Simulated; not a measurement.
# Si2Sn2, PBE: a self-consistent calculation at fixed positions

Program: an electronic-structure code (development build), plane waves with its own PAW datasets. The cell is a known structure type with other elements put in, at an estimated volume. It was generated, and needn't be a real material.

## Input

Lengths are in Å, energies in eV and positions fractional. Keys for the starting density, mixing and convergence are left out.

```yaml
crystal:
  lattice:
    - [1.919108, 3.323988, 0.0]
    - [-1.919108, 3.323988, 0.0]
    - [0.0, 0.0, 5.29409]
  atoms:
    - { symbol: Si, position: [0.0, 0.0, 0.0] }
    - { symbol: Si, position: [0.0, 0.0, 0.5] }
    - { symbol: Sn, position: [0.33333, 0.33334, 0.25] }
    - { symbol: Sn, position: [0.66666, 0.66667, 0.75] }
kpoints:
  mp_grid: { grid: [5, 5, 4], shift: [0.0, 0.0, 0.5] }
magnetization:
  spin_polarized: false
scf:
  occupations: { method: gaussian, width: 0.2022 }
  lower_state_search: "off"
hamiltonian:
  pseudopotentials: { kind: paw }
  xc: pbe
basis:
  ecutwfc: 420
```

## Result

- Free energy: -13316.2946 eV per cell, -3329.0737 eV per atom (its zero depends on the PAW datasets)
- Energy extrapolated to zero smearing: -13316.2755 eV per cell
- Valence electrons: 36
- k-points at the start of the run: 10
- Spin: not polarised

Electrons near each atom are the smooth valence density's integral over a sphere (radii in Å: Si 1.40, Sn 1.40). The spheres may overlap, only waves up to 11 Å⁻¹ are summed, and the values aren't ionic charges.

| Atom | Electrons |
|---|---|
| Si 1 | 3.82 |
| Si 2 | 3.82 |
| Sn 3 | 12.66 |
| Sn 4 | 12.66 |

Long-wave Fourier components of the smooth valence density, as its integral over the cell times exp(-iG·r), in electrons:

| h k l | d, Å | Re | Im |
|---|---|---|---|
| 1 0 0 | 3.324 | -6.00 | 0.00 |
| 0 1 0 | 3.324 | -6.00 | 0.00 |
| 1 1 0 | 3.324 | -6.00 | 0.00 |
| 0 1 1 | 2.815 | -13.4 | 0.00 |
| 0 1 -1 | 2.815 | 13.4 | 0.00 |
| 1 0 1 | 2.815 | -13.4 | 0.00 |
| 1 0 -1 | 2.815 | 13.4 | 0.00 |
| 1 1 1 | 2.815 | 13.4 | 0.00 |
| 1 1 -1 | 2.815 | -13.4 | 0.00 |
| 0 0 2 | 2.647 | -13.0 | 0.00 |
| 0 1 2 | 2.071 | 5.61 | 0.00 |
| 0 1 -2 | 2.071 | 5.61 | 0.00 |
| 1 0 2 | 2.071 | 5.61 | 0.00 |
| 1 0 -2 | 2.071 | 5.61 | 0.00 |

This state isn't known to be the ground state.
